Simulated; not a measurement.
# Al2HgS4, a composed functional: a self-consistent calculation at fixed positions

Program: an electronic-structure code (development build), plane waves with its own PAW datasets. The cell is a known structure type with other elements put in, at an estimated volume, with no exact symmetry. It was generated, and needn't be a real material.

## Input

Lengths are in Å, energies in eV and positions fractional. Keys for the starting density, mixing and convergence are left out.

```yaml
crystal:
  lattice:
    - [0.02258468, 5.68703728, -0.07450765]
    - [5.56469497, 0.02258468, -0.12010382]
    - [2.90663202, 2.92490644, -5.22300741]
  atoms:
    - { symbol: Al, position: [0.784571, 0.267829, 0.48069] }
    - { symbol: Hg, position: [0.986366, 0.990573, 0.01825] }
    - { symbol: S, position: [0.437318, 0.386218, 0.725377] }
    - { symbol: S, position: [0.610315, 0.14752, 0.248671] }
    - { symbol: S, position: [0.836722, 0.852465, 0.711393] }
    - { symbol: S, position: [0.155904, 0.615905, 0.267156] }
    - { symbol: Al, position: [0.482126, 0.502738, 0.985888] }
kpoints:
  mp_grid: { grid: [4, 4, 4], shift: [0.5, 0.5, 0.5] }
magnetization:
  spin_polarized: false
scf:
  occupations: { method: fermi_dirac, width: 0.0707 }
  lower_state_search: "off"
hamiltonian:
  pseudopotentials: { kind: paw }
  xc: { exchange: b88, correlation: lda }
basis:
  ecutwfc: 420
```

## Result

- Free energy: -18751.3936 eV per cell, -2678.7705 eV per atom (its zero depends on the PAW datasets)
- Energy extrapolated to zero smearing: -18751.3936 eV per cell
- Valence electrons: 50
- k-points at the start of the run: 32
- Spin: not polarised

Electrons near each atom are the smooth valence density's integral over a sphere (radii in Å: Al 1.40, Hg 1.40, S 1.32). The spheres may overlap, only waves up to 11 Å⁻¹ are summed, and the values aren't ionic charges.

| Atom | Electrons |
|---|---|
| Al 1 | 2.39 |
| Hg 2 | 18.59 |
| S 3 | 5.52 |
| S 4 | 5.42 |
| S 5 | 5.51 |
| S 6 | 5.47 |
| Al 7 | 2.53 |

Long-wave Fourier components of the smooth valence density, as its integral over the cell times exp(-iG·r), in electrons:

| h k l | d, Å | Re | Im |
|---|---|---|---|
| 0 0 1 | 5.121 | 14.3 | -1.99 |
| 1 0 1 | 5.028 | 11.8 | -3.36 |
| 0 1 1 | 4.978 | 14.0 | -0.43 |
| 1 0 0 | 4.916 | 12.4 | 4.00 |
| 0 1 0 | 4.800 | 13.4 | -0.31 |
| 1 1 1 | 3.990 | 15.7 | -1.32 |
| 1 -1 0 | 3.961 | 14.9 | -0.13 |
| 1 1 2 | 3.226 | 15.1 | -12.0 |
| 1 -1 -1 | 3.152 | 12.5 | -9.60 |
| 1 -1 1 | 3.114 | 13.7 | 9.96 |
| 1 1 0 | 3.074 | 14.3 | 12.4 |
| 0 1 2 | 2.967 | 12.8 | -2.90 |
| 1 0 2 | 2.962 | 14.8 | -1.71 |
| 1 0 -1 | 2.893 | 12.9 | 2.59 |

This state isn't known to be the ground state.
